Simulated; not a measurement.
# Ni2SmPSb, PBE +U: a self-consistent calculation at fixed positions

Program: an electronic-structure code (development build), plane waves with its own PAW datasets. The cell is a crystal's, with a point defect. It was generated, and needn't be a real material.

## Input

Lengths are in Å, energies in eV and positions fractional. Keys for the starting density, mixing and convergence are left out.

```yaml
crystal:
  lattice:
    - [0.025402, 4.082631, -0.045748]
    - [4.166449, 0.025402, -0.032453]
    - [2.134859, 2.108899, -4.97245]
  atoms:
    - { symbol: Ni, position: [0.69666, 0.258717, 0.454299], spin: 2.0 }
    - { symbol: Ni, position: [0.265421, 0.78471, 0.480696], spin: 2.0 }
    - { symbol: Sm, position: [0.965703, 0.052538, 0.976596], spin: 5.0 }
    - { symbol: P, position: [0.403285, 0.42932, 0.270182] }
    - { symbol: Sb, position: [0.545718, 0.634306, 0.717341] }
kpoints:
  mp_grid: { grid: [5, 5, 4], shift: [0.0, 0.0, 0.5] }
magnetization:
  spin_polarized: true
scf:
  occupations: { method: fermi_dirac }
hamiltonian:
  pseudopotentials: { kind: paw }
  xc: pbe
  hubbard:
    projectors: all-electron-ortho-atomic
    sites:
      - { species: Ni, l: d, u_eff: 5.22 }
      - { species: Sm, l: f, u_eff: 3.05 }
basis:
  ecutwfc: 420
```

## Result

- Free energy: -27159.7238 eV per cell, -5431.9448 eV per atom (its zero depends on the PAW datasets)
- Energy extrapolated to zero smearing: -27159.6651 eV per cell
- Valence electrons: 72
- k-points at the start of the run: 50
- Spin: collinear
- Total spin moment of the cell: about 5.8 μB

Electrons near each atom are the smooth valence density's integral over a sphere (radii in Å: Ni 1.38, Sm 1.40, P 1.39, Sb 1.40). The spheres may overlap, only waves up to 11 Å⁻¹ are summed, and the values aren't ionic charges. The spin moments are the program's own, from other spheres that don't overlap.

| Atom | Electrons | Spin moment, μB |
|---|---|---|
| Ni 1 | 18.45 | 0.01 |
| Ni 2 | 18.48 | 0.01 |
| Sm 3 | 13.82 | 5.56 |
| P 4 | 5.40 | -0.01 |
| Sb 5 | 13.78 | 0.00 |

Long-wave Fourier components of the smooth valence density, as its integral over the cell times exp(-iG·r), in electrons:

| h k l | d, Å | Re | Im |
|---|---|---|---|
| 0 0 1 | 4.932 | -22.2 | 3.63 |
| 0 1 1 | 3.859 | -1.59 | -8.28 |
| 0 1 0 | 3.817 | 3.06 | 2.95 |
| 1 0 1 | 3.801 | 16.3 | -1.50 |
| 1 0 0 | 3.742 | -8.29 | 2.94 |
| 1 1 1 | 2.933 | -7.99 | -0.22 |
| 1 -1 0 | 2.898 | -9.81 | 2.43 |
| 0 1 2 | 2.601 | 21.9 | -1.63 |
| 1 0 2 | 2.589 | 7.14 | 0.21 |
| 0 1 -1 | 2.562 | 13.9 | -0.56 |
| 1 1 2 | 2.551 | 21.4 | 14.1 |
| 1 0 -1 | 2.533 | 14.9 | 6.10 |
| 1 -1 1 | 2.504 | 22.2 | 19.7 |
| 1 -1 -1 | 2.493 | 33.6 | -1.99 |

This state isn't known to be the ground state. An open f shell has many self-consistent states, and a run often ends in a higher one.
